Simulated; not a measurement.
# NdC2, r2SCAN with spin-orbit coupling: a self-consistent calculation at fixed positions

Program: an electronic-structure code (development build), plane waves with its own PAW datasets. The cell is a known structure type with other elements put in, then strained and with its atoms displaced. It was generated, and needn't be a real material.

## Input

Lengths are in Å, energies in eV and positions fractional. Keys for the starting density, mixing and convergence are left out.

```yaml
crystal:
  lattice:
    - [-0.016661, 3.820743, -0.028387]
    - [3.875095, -0.016661, -0.014242]
    - [1.94112, 1.925765, -3.19523]
  atoms:
    - { symbol: Nd, position: [0.007931, 0.001866, 0.002937], spin: 3, spin_axis: [-0.74881, -0.30839, 0.58666] }
    - { symbol: C, position: [0.392439, 0.394249, 0.198275] }
    - { symbol: C, position: [0.596699, 0.59756, 0.805869] }
kpoints:
  mp_grid: { grid: [6, 6, 6], shift: [0.0, 0.5, 0.0] }
magnetization:
  noncollinear: true
  spin_orbit: true
scf:
  occupations: { method: methfessel_paxton, width: 0.2972 }
hamiltonian:
  pseudopotentials: { kind: paw_fr }
  xc: r2scan
basis:
  ecutwfc: 500
```

## Result

- Free energy: -7833.5653 eV per cell, -2611.1884 eV per atom (its zero depends on the PAW datasets)
- Energy extrapolated to zero smearing: -7833.5661 eV per cell
- Valence electrons: 22
- k-points at the start of the run: 216
- Spin: spinor wavefunctions
- Total spin moment of the cell: about (-2.5, -1.0, 1.9) μB

Electrons near each atom are the smooth valence density's integral over a sphere (radii in Å: Nd 1.40, C 1.06). The spheres may overlap, only waves up to 11 Å⁻¹ are summed, and the values aren't ionic charges. The spin moments are the program's own, under a smooth weight round each atom that overlaps its neighbours', so an atom can show some of a neighbour's spin and they needn't add up to the total.

| Atom | Electrons | Spin moment (x, y, z), μB |
|---|---|---|
| Nd 1 | 11.50 | -2.22, -0.91, 1.74 |
| C 2 | 4.35 | -0.02, -0.01, 0.01 |
| C 3 | 4.35 | -0.02, -0.01, 0.01 |

Long-wave Fourier components of the smooth valence density, as its integral over the cell times exp(-iG·r), in electrons:

| h k l | d, Å | Re | Im |
|---|---|---|---|
| 0 1 1 | 3.318 | 3.01 | -0.28 |
| 0 1 0 | 3.296 | 3.13 | -0.20 |
| 1 0 1 | 3.295 | 2.96 | -0.60 |
| 1 0 0 | 3.252 | 3.08 | -0.51 |
| 0 0 1 | 3.174 | 8.43 | -0.15 |
| 1 -1 0 | 2.732 | 10.2 | -0.18 |
| 1 1 1 | 2.709 | 10.1 | -0.25 |
| 1 1 2 | 2.077 | 4.47 | -0.31 |
| 1 -1 1 | 2.076 | 4.37 | -0.20 |
| 1 -1 -1 | 2.065 | 4.31 | -0.05 |
| 1 1 0 | 2.044 | 4.09 | -0.17 |
| 0 2 1 | 1.938 | 5.23 | -0.03 |
| 2 0 1 | 1.910 | 5.02 | -0.20 |
| 0 1 2 | 1.863 | 3.05 | -0.13 |

This state isn't known to be the ground state. An open f shell has many self-consistent states, and a run often ends in a higher one.
